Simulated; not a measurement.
# Mg15O16, PBEsol +U: a self-consistent calculation at fixed positions

Program: an electronic-structure code (development build), plane waves with its own PAW datasets. The cell is a crystal's, with a point defect. It was generated, and needn't be a real material. It carries a charge of -1 e.

## Input

Lengths are in Å, energies in eV and positions fractional. Keys for the starting density, mixing and convergence are left out.

```yaml
crystal:
  lattice:
    - [-4.26744404, 4.26744404, 4.26744404]
    - [4.26744404, -4.26744404, 4.26744404]
    - [4.26744404, 4.26744404, -4.26744404]
  atoms:
    - { symbol: Mg, position: [0.0, 0.25, 0.75] }
    - { symbol: Mg, position: [0.0, 0.488911062, 0.488911062] }
    - { symbol: Mg, position: [0.0, 0.75, 0.25] }
    - { symbol: Mg, position: [0.261088938, 0.011088938, 0.75] }
    - { symbol: Mg, position: [0.25, 0.25, 0.5] }
    - { symbol: Mg, position: [0.25, 0.5, 0.25] }
    - { symbol: Mg, position: [0.261088938, 0.75, 0.011088938] }
    - { symbol: Mg, position: [0.5, 0.0, 0.5] }
    - { symbol: Mg, position: [0.5, 0.25, 0.25] }
    - { symbol: Mg, position: [0.5, 0.5, 0.0] }
    - { symbol: Mg, position: [0.5, 0.75, 0.75] }
    - { symbol: Mg, position: [0.75, 0.0, 0.25] }
    - { symbol: Mg, position: [0.75, 0.25, 0.0] }
    - { symbol: Mg, position: [0.738911062, 0.488911062, 0.75] }
    - { symbol: Mg, position: [0.738911062, 0.75, 0.488911062] }
    - { symbol: O, position: [0.5, 0.5, 0.5] }
    - { symbol: O, position: [0.5, 0.75, 0.25] }
    - { symbol: O, position: [0.5, 0.0, 0.0] }
    - { symbol: O, position: [0.5, 0.25, 0.75] }
    - { symbol: O, position: [0.75, 0.5, 0.25] }
    - { symbol: O, position: [0.75, 0.75, 0.0] }
    - { symbol: O, position: [0.75, 0.0, 0.75] }
    - { symbol: O, position: [0.75, 0.25, 0.5] }
    - { symbol: O, position: [0.0, 0.5, 0.0] }
    - { symbol: O, position: [0.0, 0.75, 0.75], spin: 1.0 }
    - { symbol: O, position: [0.0, 0.0, 0.5] }
    - { symbol: O, position: [0.0, 0.25, 0.25] }
    - { symbol: O, position: [0.25, 0.5, 0.75] }
    - { symbol: O, position: [0.25, 0.75, 0.5] }
    - { symbol: O, position: [0.25, 0.0, 0.25] }
    - { symbol: O, position: [0.25, 0.25, 0.0] }
kpoints:
  mp_grid: { grid: [3, 3, 3], shift: [0.5, 0.5, 0.5] }
magnetization:
  spin_polarized: true
scf:
  occupations: { method: fermi_dirac }
hamiltonian:
  pseudopotentials: { kind: paw }
  xc: pbesol
  hubbard:
    projectors: all-electron-ortho-atomic
    sites: [{ species: O, l: p, u_eff: 6.97 }]
basis:
  ecutwfc: 420
total_charge: -1
```

## Result

- Free energy: -37661.1693 eV per cell, -1214.8764 eV per atom (its zero depends on the PAW datasets)
- Energy extrapolated to zero smearing: -37661.1693 eV per cell
- Valence electrons: 247
- k-points at the start of the run: 6
- Spin: collinear

Electrons near each atom are the smooth valence density's integral over a sphere (radii in Å: Mg 1.40, O 0.95). The spheres may overlap, only waves up to 11 Å⁻¹ are summed, and the values aren't ionic charges. The spin moments are the program's own, from other spheres that don't overlap.

| Atom | Electrons | Spin moment, μB |
|---|---|---|
| Mg 1 | 9.54 | 0.00 |
| Mg 2 | 9.56 | 0.01 |
| Mg 3 | 9.54 | 0.00 |
| Mg 4 | 9.55 | 0.00 |
| Mg 5 | 9.53 | 0.00 |
| Mg 6 | 9.53 | 0.00 |
| Mg 7 | 9.55 | 0.00 |
| Mg 8 | 9.58 | 0.00 |
| Mg 9 | 9.54 | 0.00 |
| Mg 10 | 9.58 | 0.00 |
| Mg 11 | 9.54 | 0.00 |
| Mg 12 | 9.53 | 0.00 |
| Mg 13 | 9.53 | 0.00 |
| Mg 14 | 9.55 | 0.00 |
| Mg 15 | 9.55 | 0.00 |
| O 16 | 5.84 | 0.00 |
| O 17 | 5.86 | 0.00 |
| O 18 | 5.84 | 0.00 |
| O 19 | 5.86 | 0.00 |
| O 20 | 5.83 | 0.01 |
| O 21 | 5.79 | 0.01 |
| O 22 | 5.79 | 0.01 |
| O 23 | 5.83 | 0.01 |
| O 24 | 5.84 | 0.00 |
| O 25 | 5.48 | 0.84 |
| O 26 | 5.84 | 0.00 |
| O 27 | 5.80 | 0.00 |
| O 28 | 5.83 | 0.01 |
| O 29 | 5.83 | 0.01 |
| O 30 | 5.79 | 0.01 |
| O 31 | 5.79 | 0.01 |

Long-wave Fourier components of the smooth valence density, as the integral over the cell of the density times exp(-iG·r), in electrons:

| h k l | d, Å | Re | Im |
|---|---|---|---|
| 0 0 1 | 6.035 | -8.51 | -2.17 |
| 0 1 0 | 6.035 | -8.51 | -2.17 |
| 0 1 -1 | 6.035 | -11.3 | 0.00 |
| 1 0 0 | 6.035 | -11.3 | 0.00 |
| 1 0 -1 | 6.035 | -8.51 | 2.17 |
| 1 -1 0 | 6.035 | -8.51 | 2.17 |
| 1 1 -1 | 4.267 | -8.09 | 0.00 |
| 1 -1 1 | 4.267 | -8.09 | 0.00 |
| 1 -1 -1 | 4.267 | -7.57 | -1.15 |
| 0 1 1 | 3.484 | -5.28 | 1.07 |
| 0 1 -2 | 3.484 | -7.55 | 1.82 |
| 0 2 -1 | 3.484 | -7.55 | -1.82 |
| 1 0 1 | 3.484 | -7.55 | -1.82 |
| 1 0 -2 | 3.484 | -5.28 | -1.07 |

This state isn't known to be the ground state.
